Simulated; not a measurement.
# TiI6Cs2, a composed functional: a self-consistent calculation at fixed positions

Program: an electronic-structure code (development build), plane waves with its own PAW datasets. The cell is a known structure type with other elements put in, then strained and with its atoms displaced. It was generated, and needn't be a real material.

## Input

Lengths are in Å, energies in eV and positions fractional. Keys for the starting density, mixing and convergence are left out.

```yaml
crystal:
  lattice:
    - [-0.007579, 5.622148, 5.638107]
    - [5.610752, -0.007965, 5.638493]
    - [5.60638, 5.618162, -0.003593]
  atoms:
    - { symbol: Ti, position: [0.989578, 0.969588, 0.041037] }
    - { symbol: I, position: [0.736659, 0.226133, 0.275072] }
    - { symbol: I, position: [0.297793, 0.717736, 0.245996] }
    - { symbol: I, position: [0.223171, 0.7735, 0.771992] }
    - { symbol: I, position: [0.722202, 0.242343, 0.798662] }
    - { symbol: I, position: [0.26574, 0.1803, 0.777379] }
    - { symbol: I, position: [0.755228, 0.798833, 0.229963] }
    - { symbol: Cs, position: [0.24203, 0.258375, 0.20985] }
    - { symbol: Cs, position: [0.760704, 0.787409, 0.73206] }
kpoints:
  mp_grid: { grid: [3, 3, 3], shift: [0.5, 0.5, 0.5] }
magnetization:
  spin_polarized: false
scf:
  occupations: { method: fermi_dirac }
  lower_state_search: "off"
hamiltonian:
  pseudopotentials: { kind: paw }
  xc: { exchange: { b88: 0.68, pbe: 0.32 }, correlation: lda }
basis:
  ecutwfc: 420
```

## Result

- Free energy: -59566.3580 eV per cell, -6618.4842 eV per atom (its zero depends on the PAW datasets)
- Energy extrapolated to zero smearing: -59566.3497 eV per cell
- Valence electrons: 132
- k-points at the start of the run: 14
- Spin: not polarised

Electrons near each atom are the smooth valence density's integral over a sphere (radii in Å: Ti 1.40, I 1.40, Cs 1.40). The spheres may overlap, only waves up to 11 Å⁻¹ are summed, and the values aren't ionic charges.

| Atom | Electrons |
|---|---|
| Ti 1 | 11.05 |
| I 2 | 15.19 |
| I 3 | 15.16 |
| I 4 | 15.22 |
| I 5 | 15.19 |
| I 6 | 15.21 |
| I 7 | 15.32 |
| Cs 8 | 6.71 |
| Cs 9 | 6.72 |

Long-wave Fourier components of the smooth valence density, as the integral over the cell of the density times exp(-iG·r), in electrons:

| h k l | d, Å | Re | Im |
|---|---|---|---|
| 0 1 0 | 6.501 | 24.5 | 2.08 |
| 1 0 0 | 6.500 | 4.45 | 1.22 |
| 0 0 1 | 6.494 | 20.1 | -3.09 |
| 1 1 1 | 6.488 | 16.2 | -0.45 |
| 1 1 0 | 5.640 | 27.2 | 9.90 |
| 1 0 1 | 5.624 | 26.3 | -1.43 |
| 0 1 1 | 5.612 | 25.4 | 3.81 |
| 0 1 -1 | 3.984 | -4.52 | -4.00 |
| 2 1 1 | 3.981 | -6.25 | 8.99 |
| 1 0 -1 | 3.979 | -8.50 | -2.90 |
| 1 2 1 | 3.977 | -3.07 | 1.37 |
| 1 -1 0 | 3.977 | -7.14 | -1.43 |
| 1 1 2 | 3.969 | -6.56 | 7.96 |
| 1 2 0 | 3.400 | -1.82 | 4.17 |

This state isn't known to be the ground state.
